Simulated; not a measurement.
# Ce4Ni4Sn4, PBE: a self-consistent calculation at fixed positions

Program: an electronic-structure code (development build), plane waves with its own PAW datasets. The cell is a crystal's, with a point defect. It was generated, and needn't be a real material.

## Input

Lengths are in Å, energies in eV and positions fractional. Keys for the starting density, mixing and convergence are left out.

```yaml
crystal:
  lattice:
    - [7.701047, 0.026139, -0.002818]
    - [0.026399, 7.946477, 0.112124]
    - [-0.001719, 0.067726, 4.714799]
  atoms:
    - { symbol: Ce, position: [0.486844, 0.18613, 0.761829] }
    - { symbol: Ce, position: [0.521216, 0.792265, 0.239362] }
    - { symbol: Ce, position: [0.013558, 0.688372, 0.266411] }
    - { symbol: Ce, position: [0.994758, 0.292059, 0.738776] }
    - { symbol: Ni, position: [0.702362, 0.5723, 0.751529] }
    - { symbol: Sn, position: [0.31283, 0.412421, 0.240494] }
    - { symbol: Ni, position: [0.811134, 0.082161, 0.248747] }
    - { symbol: Ni, position: [0.191053, 0.927256, 0.728683] }
    - { symbol: Sn, position: [0.818249, 0.906932, 0.749144] }
    - { symbol: Sn, position: [0.18776, 0.096033, 0.249718] }
    - { symbol: Ni, position: [0.692237, 0.405655, 0.25246] }
    - { symbol: Sn, position: [0.323968, 0.588521, 0.749207] }
kpoints:
  mp_grid: { grid: [3, 3, 4], shift: [0.0, 0.5, 0.0] }
magnetization:
  spin_polarized: false
scf:
  occupations: { method: fermi_dirac }
  lower_state_search: "off"
hamiltonian:
  pseudopotentials: { kind: paw }
  xc: pbe
basis:
  ecutwfc: 420
```

## Result

- Free energy: -73761.4808 eV per cell, -6146.7901 eV per atom (its zero depends on the PAW datasets)
- Energy extrapolated to zero smearing: -73760.9493 eV per cell
- Valence electrons: 176
- k-points at the start of the run: 19
- Spin: not polarised

Electrons near each atom are the smooth valence density's integral over a sphere (radii in Å: Ce 1.40, Ni 1.38, Sn 1.40). The spheres may overlap, only waves up to 11 Å⁻¹ are summed, and the values aren't ionic charges.

| Atom | Electrons |
|---|---|
| Ce 1 | 9.27 |
| Ce 2 | 9.28 |
| Ce 3 | 9.26 |
| Ce 4 | 9.29 |
| Ni 5 | 17.31 |
| Sn 6 | 12.52 |
| Ni 7 | 17.36 |
| Ni 8 | 17.42 |
| Sn 9 | 12.34 |
| Sn 10 | 12.42 |
| Ni 11 | 17.25 |
| Sn 12 | 12.41 |

Long-wave Fourier components of the smooth valence density, as the integral over the cell of the density times exp(-iG·r), in electrons:

| h k l | d, Å | Re | Im |
|---|---|---|---|
| 0 1 0 | 7.944 | 0.28 | -3.06 |
| 1 0 0 | 7.701 | 1.15 | 9.18 |
| 1 1 0 | 5.548 | 27.8 | -9.48 |
| 1 -1 0 | 5.511 | 21.5 | -8.98 |
| 0 0 1 | 4.713 | -1.80 | -0.07 |
| 0 1 1 | 4.105 | -27.4 | -0.33 |
| 1 0 -1 | 4.022 | -12.9 | 1.03 |
| 1 0 1 | 4.019 | 6.90 | 1.82 |
| 0 1 -1 | 4.004 | 24.6 | -2.40 |
| 0 2 0 | 3.972 | 27.7 | -1.88 |
| 2 0 0 | 3.850 | -46.7 | -4.17 |
| 1 1 1 | 3.627 | 9.89 | -3.46 |
| 1 -1 -1 | 3.619 | -11.2 | -3.12 |
| 1 1 -1 | 3.558 | -13.5 | 6.91 |

This state isn't known to be the ground state. Spin polarisation was switched off, and a magnetic state may lie much lower.
